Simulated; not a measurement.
# Te4In4Br4, a composed functional: a self-consistent calculation at fixed positions

Program: an electronic-structure code (development build), plane waves with its own PAW datasets. The cell is a slab in vacuum. It was generated, and needn't be a real material.

## Input

Lengths are in Å, energies in eV and positions fractional. Keys for the starting density, mixing and convergence are left out.

```yaml
crystal:
  lattice:
    - [7.544048, 0.0, 0.0]
    - [-3.577962, 10.400979, 0.0]
    - [0.0, 0.0, 21.81479975]
  atoms:
    - { symbol: Te, position: [0.884159, 0.965223, 0.45472921] }
    - { symbol: Te, position: [0.844398, 0.422317, 0.48779895] }
    - { symbol: Te, position: [0.272158, 0.791635, 0.4177971] }
    - { symbol: Te, position: [0.298713, 0.344243, 0.38964373] }
    - { symbol: In, position: [0.901216, 0.223634, 0.42504718] }
    - { symbol: In, position: [0.883819, 0.351675, 0.61035627] }
    - { symbol: In, position: [0.211065, 0.530867, 0.46073157] }
    - { symbol: In, position: [0.507914, 0.909074, 0.52338853] }
    - { symbol: Br, position: [0.967168, 0.74174, 0.56610662] }
    - { symbol: Br, position: [0.001525, 0.168751, 0.60631417] }
    - { symbol: Br, position: [0.436134, 0.551442, 0.55401114] }
    - { symbol: Br, position: [0.434799, 0.142946, 0.50932057] }
kpoints:
  mp_grid: { grid: [3, 2, 1], shift: [0.5, 0.5, 0.0] }
magnetization:
  spin_polarized: false
scf:
  occupations: { method: cold, width: 0.0164 }
  lower_state_search: "off"
hamiltonian:
  pseudopotentials: { kind: paw }
  xc: { exchange: pbe, correlation: pbe }
efield:
  axis: 3
  dipole_correction: true
  amplitude: 0.006
basis:
  ecutwfc: 420
```

## Result

- Free energy: -61444.9268 eV per cell, -5120.4106 eV per atom (its zero depends on the PAW datasets)
- Energy extrapolated to zero smearing: -61444.9268 eV per cell
- Valence electrons: 144
- k-points at the start of the run: 3
- Spin: not polarised

Electrons near each atom are the smooth valence density's integral over a sphere (radii in Å: Te 1.40, In 1.40, Br 1.40). The spheres may overlap, only waves up to 11 Å⁻¹ are summed, and the values aren't ionic charges.

| Atom | Electrons |
|---|---|
| Te 1 | 13.91 |
| Te 2 | 14.12 |
| Te 3 | 13.96 |
| Te 4 | 14.01 |
| In 5 | 11.36 |
| In 6 | 11.36 |
| In 7 | 11.44 |
| In 8 | 11.18 |
| Br 9 | 5.90 |
| Br 10 | 6.06 |
| Br 11 | 6.02 |
| Br 12 | 5.96 |

Long-wave Fourier components of the smooth valence density, as the integral over the cell of the density times exp(-iG·r), in electrons:

| h k l | d, Å | Re | Im |
|---|---|---|---|
| 0 0 1 | 21.815 | -128 | -12.6 |
| 0 0 2 | 10.907 | 88.2 | 22.5 |
| 0 1 0 | 10.401 | -9.40 | -16.7 |
| 0 1 1 | 9.389 | 7.44 | 11.0 |
| 0 1 -1 | 9.389 | 6.64 | 12.5 |
| 0 1 2 | 7.527 | -1.35 | 1.60 |
| 0 1 -2 | 7.527 | -1.49 | -1.56 |
| 0 0 3 | 7.272 | -40.5 | -27.7 |
| 1 0 0 | 7.134 | 22.5 | -6.48 |
| 1 -1 0 | 7.049 | -23.7 | 29.5 |
| 1 0 1 | 6.780 | -34.8 | 6.88 |
| 1 0 -1 | 6.780 | -2.50 | 0.89 |
| 1 -1 1 | 6.707 | 29.1 | -30.9 |
| 1 -1 -1 | 6.707 | 16.8 | -19.7 |

This state isn't known to be the ground state.
